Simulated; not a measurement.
# B3Ce, a composed functional: a self-consistent calculation at fixed positions

Program: an electronic-structure code (development build), plane waves with its own PAW datasets. The cell is a known structure type with other elements put in, at an estimated volume. It was generated, and needn't be a real material.

## Input

Lengths are in Å, energies in eV and positions fractional. Keys for the starting density, mixing and convergence are left out.

```yaml
crystal:
  lattice:
    - [0.0, 3.19170983, 3.19170983]
    - [3.19170983, 0.0, 3.19170983]
    - [3.19170983, 3.19170983, 0.0]
  atoms:
    - { symbol: B, position: [0.25, 0.25, 0.25] }
    - { symbol: B, position: [0.75, 0.75, 0.75] }
    - { symbol: B, position: [0.5, 0.5, 0.5] }
    - { symbol: Ce, position: [0.0, 0.0, 0.0], spin: 1.0 }
kpoints:
  mp_grid: { grid: [5, 5, 5], shift: [0, 0, 0] }
magnetization:
  spin_polarized: true
scf:
  occupations: { method: fermi_dirac, width: 0.099 }
hamiltonian:
  pseudopotentials: { kind: paw }
  xc: { preset: r2scan0, exx: 0.099 }
basis:
  ecutwfc: 500
```

## Result

- Free energy: -7052.9646 eV per cell, -1763.2412 eV per atom (its zero depends on the PAW datasets)
- Energy extrapolated to zero smearing: -7052.9372 eV per cell
- Valence electrons: 21
- k-points at the start of the run: 10
- Spin: collinear
- Total spin moment of the cell: about 0.6 μB

Electrons near each atom are the smooth valence density's integral over a sphere (radii in Å: B 1.15, Ce 1.40). The spheres may overlap, only waves up to 11 Å⁻¹ are summed, and the values aren't ionic charges. The spin moments are the program's own, from other spheres that don't overlap.

| Atom | Electrons | Spin moment, μB |
|---|---|---|
| B 1 | 2.25 | -0.01 |
| B 2 | 2.25 | -0.01 |
| B 3 | 2.04 | -0.08 |
| Ce 4 | 9.31 | 0.70 |

Long-wave Fourier components of the smooth valence density, as its integral over the cell times exp(-iG·r), in electrons:

| h k l | d, Å | Re | Im |
|---|---|---|---|
| 0 0 1 | 3.686 | 4.41 | 0.00 |
| 0 1 0 | 3.686 | 4.41 | 0.00 |
| 1 0 0 | 3.686 | 4.41 | 0.00 |
| 1 1 1 | 3.686 | 4.41 | 0.00 |
| 0 1 1 | 3.192 | 3.50 | 0.00 |
| 1 0 1 | 3.192 | 3.50 | 0.00 |
| 1 1 0 | 3.192 | 3.50 | 0.00 |
| 0 1 -1 | 2.257 | 4.11 | 0.00 |
| 1 0 -1 | 2.257 | 4.11 | 0.00 |
| 1 1 2 | 2.257 | 4.11 | 0.00 |
| 1 2 1 | 2.257 | 4.11 | 0.00 |
| 1 -1 0 | 2.257 | 4.11 | 0.00 |
| 2 1 1 | 2.257 | 4.11 | 0.00 |
| 0 1 2 | 1.925 | 1.02 | 0.00 |

This state isn't known to be the ground state. A hybrid can settle in a wrong state on a partly filled d or f shell, so these values are doubtful.
